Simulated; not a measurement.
# Mn12Th, PBE: a self-consistent calculation at fixed positions

Program: an electronic-structure code (development build), plane waves with its own PAW datasets. The cell is strained, with displaced atoms. It was generated, and needn't be a real material.

## Input

Lengths are in Å, energies in eV and positions fractional. Keys for the starting density, mixing and convergence are left out.

```yaml
crystal:
  lattice:
    - [0.021714, -0.00706, 4.921459]
    - [4.249134, -4.47879, 2.486133]
    - [4.298116, 4.549487, -2.447792]
  atoms:
    - { symbol: Mn, position: [0.486209, 0.763965, 0.75312] }
    - { symbol: Mn, position: [0.293057, 0.21935, 0.772311] }
    - { symbol: Mn, position: [0.479485, 0.221639, 0.215575] }
    - { symbol: Mn, position: [0.748007, 0.790983, 0.209454] }
    - { symbol: Th, position: [0.0139, 0.002202, 0.000832] }
    - { symbol: Mn, position: [0.460372, 0.019616, 0.493144] }
    - { symbol: Mn, position: [0.479003, 0.513086, 0.993159] }
    - { symbol: Mn, position: [0.97807, 0.013417, 0.485327] }
    - { symbol: Mn, position: [0.000124, 0.489294, 0.99439] }
    - { symbol: Mn, position: [0.031606, 0.342944, 0.374481] }
    - { symbol: Mn, position: [0.353558, 0.633469, 0.369785] }
    - { symbol: Mn, position: [0.024618, 0.663195, 0.646226] }
    - { symbol: Mn, position: [0.638661, 0.383051, 0.643152] }
kpoints:
  mp_grid: { grid: [4, 3, 3], shift: [0.5, 0.5, 0.5] }
magnetization:
  spin_polarized: false
scf:
  occupations: { method: fermi_dirac }
  lower_state_search: "off"
hamiltonian:
  pseudopotentials: { kind: paw }
  xc: pbe
basis:
  ecutwfc: 420
```

## Result

- Free energy: -60015.7851 eV per cell, -4616.5989 eV per atom (its zero depends on the PAW datasets)
- Energy extrapolated to zero smearing: -60015.3695 eV per cell
- Valence electrons: 192
- k-points at the start of the run: 18
- Spin: not polarised

Electrons near each atom are the smooth valence density's integral over a sphere (radii in Å: Mn 1.40, Th 1.40). The spheres may overlap, only waves up to 11 Å⁻¹ are summed, and the values aren't ionic charges.

| Atom | Electrons |
|---|---|
| Mn 1 | 14.74 |
| Mn 2 | 14.71 |
| Mn 3 | 14.67 |
| Mn 4 | 14.60 |
| Th 5 | 8.58 |
| Mn 6 | 14.87 |
| Mn 7 | 14.72 |
| Mn 8 | 14.86 |
| Mn 9 | 14.78 |
| Mn 10 | 14.53 |
| Mn 11 | 14.54 |
| Mn 12 | 14.51 |
| Mn 13 | 14.60 |

Long-wave Fourier components of the smooth valence density, as its integral over the cell times exp(-iG·r), in electrons:

| h k l | d, Å | Re | Im |
|---|---|---|---|
| 0 0 1 | 6.255 | -18.1 | 1.68 |
| 0 1 0 | 6.154 | -15.2 | -1.50 |
| 0 1 -1 | 4.510 | -17.6 | 7.31 |
| 1 1 -1 | 4.325 | -18.6 | -2.77 |
| 1 0 0 | 4.315 | -12.2 | -10.6 |
| 1 1 0 | 4.281 | -10.2 | 3.61 |
| 0 1 1 | 4.273 | -24.2 | -4.54 |
| 1 0 -1 | 4.248 | -11.3 | 7.80 |
| 0 0 2 | 3.127 | 0.62 | -1.18 |
| 1 0 1 | 3.114 | 3.43 | 0.22 |
| 1 1 -2 | 3.109 | 3.70 | -6.64 |
| 1 2 -1 | 3.096 | 10.4 | -1.41 |
| 0 2 0 | 3.077 | -2.82 | -5.07 |
| 1 -1 0 | 3.076 | 8.46 | 0.61 |

This state isn't known to be the ground state.
